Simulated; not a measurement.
# Br6Nb2, PBE with spin-orbit coupling: a self-consistent calculation at fixed positions

Program: an electronic-structure code (development build), plane waves with its own PAW datasets. The cell is a known structure type with other elements put in, at an estimated volume. It was generated, and needn't be a real material.

## Input

Lengths are in Å, energies in eV and positions fractional. Keys for the starting density, mixing and convergence are left out.

```yaml
crystal:
  lattice:
    - [6.620161, 0.0, 0.0]
    - [-3.310081, 5.733235, 0.0]
    - [-3.310081, 1.911078, 6.346964]
  atoms:
    - { symbol: Br, position: [0.7321, 0.9209, 0.2391] }
    - { symbol: Br, position: [0.0791, 0.5721, 0.2391] }
    - { symbol: Br, position: [0.4279, 0.2679, 0.2391] }
    - { symbol: Br, position: [0.2679, 0.0791, 0.7609] }
    - { symbol: Br, position: [0.9209, 0.4279, 0.7609] }
    - { symbol: Br, position: [0.5721, 0.7321, 0.7609] }
    - { symbol: Nb, position: [0.3336, 0.6664, 0.0008] }
    - { symbol: Nb, position: [0.6664, 0.3336, 0.9992] }
kpoints:
  mp_grid: { grid: [4, 4, 3], shift: [0.0, 0.0, 0.0] }
magnetization:
  noncollinear: true
  spin_orbit: true
scf:
  occupations: { method: fermi_dirac }
hamiltonian:
  pseudopotentials: { kind: paw_fr }
  xc: pbe
basis:
  ecutwfc: 420
```

## Result

- Free energy: -25813.8625 eV per cell, -3226.7328 eV per atom (its zero depends on the PAW datasets)
- Energy extrapolated to zero smearing: -25813.7043 eV per cell
- Valence electrons: 68
- k-points at the start of the run: 26
- Spin: spinor wavefunctions, with every site's spin moment under 0.01 μB

Electrons near each atom are the smooth valence density's integral over a sphere (radii in Å: Br 1.40, Nb 1.40). The spheres may overlap, only waves up to 11 Å⁻¹ are summed, and the values aren't ionic charges.

| Atom | Electrons |
|---|---|
| Br 1 | 6.12 |
| Br 2 | 6.12 |
| Br 3 | 6.12 |
| Br 4 | 6.12 |
| Br 5 | 6.12 |
| Br 6 | 6.12 |
| Nb 7 | 11.17 |
| Nb 8 | 11.17 |

Long-wave Fourier components of the smooth valence density, as the integral over the cell of the density times exp(-iG·r), in electrons:

| h k l | d, Å | Re | Im |
|---|---|---|---|
| 0 0 1 | 6.347 | 24.1 | 0.00 |
| 1 0 0 | 5.490 | -11.7 | 0.00 |
| 0 1 0 | 5.490 | -11.7 | 0.00 |
| 1 -1 -1 | 5.490 | -11.7 | 0.00 |
| 1 0 -1 | 4.911 | -10.6 | 0.00 |
| 1 -1 0 | 4.911 | -10.6 | 0.00 |
| 0 1 1 | 4.911 | -10.6 | 0.00 |
| 1 0 1 | 3.662 | -7.58 | 0.00 |
| 1 -1 -2 | 3.662 | -7.58 | 0.00 |
| 0 1 -1 | 3.662 | -7.58 | 0.00 |
| 2 -1 -1 | 3.310 | 4.94 | 0.00 |
| 1 1 0 | 3.310 | 4.94 | 0.00 |
| 1 -2 -1 | 3.310 | 4.94 | 0.00 |
| 0 0 2 | 3.174 | -4.39 | 0.00 |

A later search on this cell and these settings reached a state 54 meV per atom lower, so the state above isn't the ground state.
